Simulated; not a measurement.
# Ba2Sb2Li2, a composed functional: a self-consistent calculation at fixed positions

Program: an electronic-structure code (development build), plane waves with its own PAW datasets. The cell is a crystal's, with a point defect. It was generated, and needn't be a real material.

## Input

Lengths are in Å, energies in eV and positions fractional. Keys for the starting density, mixing and convergence are left out.

```yaml
crystal:
  lattice:
    - [4.863398, 0.008213, 0.011029]
    - [-2.424586, 4.233434, -0.040459]
    - [0.020297, -0.074256, 8.713827]
  atoms:
    - { symbol: Ba, position: [0.024531, 0.966517, 0.984043] }
    - { symbol: Sb, position: [0.031374, 0.993, 0.510461] }
    - { symbol: Ba, position: [0.691176, 0.341726, 0.265489] }
    - { symbol: Sb, position: [0.335587, 0.616452, 0.731901] }
    - { symbol: Li, position: [0.348382, 0.672189, 0.236302] }
    - { symbol: Li, position: [0.672484, 0.312723, 0.741707] }
kpoints:
  mp_grid: { grid: [3, 3, 1], shift: [0, 0, 0] }
magnetization:
  spin_polarized: false
scf:
  occupations: { method: cold, width: 0.0223 }
hamiltonian:
  pseudopotentials: { kind: paw }
  xc:
    exchange: pbe
    correlation: pbe
    exx: [{ coeff: 0.386, omega: 1.02 }, { coeff: 0.07 }]
basis:
  ecutwfc: 420
```

## Result

The hybrid ran on the mesh above. Its free energy and density were then corrected to a 4×4×2 mesh, by adding the change that a PBE run showed between the two meshes.

- Free energy: -25301.8867 eV per cell, -4216.9811 eV per atom (its zero depends on the PAW datasets)
- Valence electrons: 56
- k-points at the start of the run: 5
- Spin: not polarised

Electrons near each atom are the smooth valence density's integral over a sphere (radii in Å: Ba 1.40, Sb 1.40, Li 1.40). The spheres may overlap, only waves up to 11 Å⁻¹ are summed, and the values aren't ionic charges.

| Atom | Electrons |
|---|---|
| Ba 1 | 7.39 |
| Sb 2 | 12.98 |
| Ba 3 | 7.46 |
| Sb 4 | 13.05 |
| Li 5 | 2.69 |
| Li 6 | 2.67 |

Long-wave Fourier components of the smooth valence density, as the integral over the cell of the density times exp(-iG·r), in electrons:

| h k l | d, Å | Re | Im |
|---|---|---|---|
| 0 0 1 | 8.713 | -7.72 | 7.15 |
| 0 0 2 | 4.356 | -4.25 | -2.22 |
| 0 1 0 | 4.237 | 3.38 | 4.54 |
| 1 0 0 | 4.224 | 6.37 | -7.51 |
| 1 -1 0 | 4.212 | 8.27 | 2.31 |
| 0 1 -1 | 3.836 | 2.70 | 4.46 |
| 1 -1 1 | 3.811 | -15.7 | 1.81 |
| 1 0 -1 | 3.808 | -15.0 | 3.91 |
| 1 0 1 | 3.795 | 5.25 | -0.75 |
| 0 1 1 | 3.785 | -12.2 | -3.49 |
| 1 -1 -1 | 3.774 | 5.08 | -1.06 |
| 0 1 -2 | 3.063 | 20.2 | -2.53 |
| 1 -1 2 | 3.047 | 20.1 | -9.39 |
| 1 0 -2 | 3.039 | 22.2 | 1.13 |

This state isn't known to be the ground state.
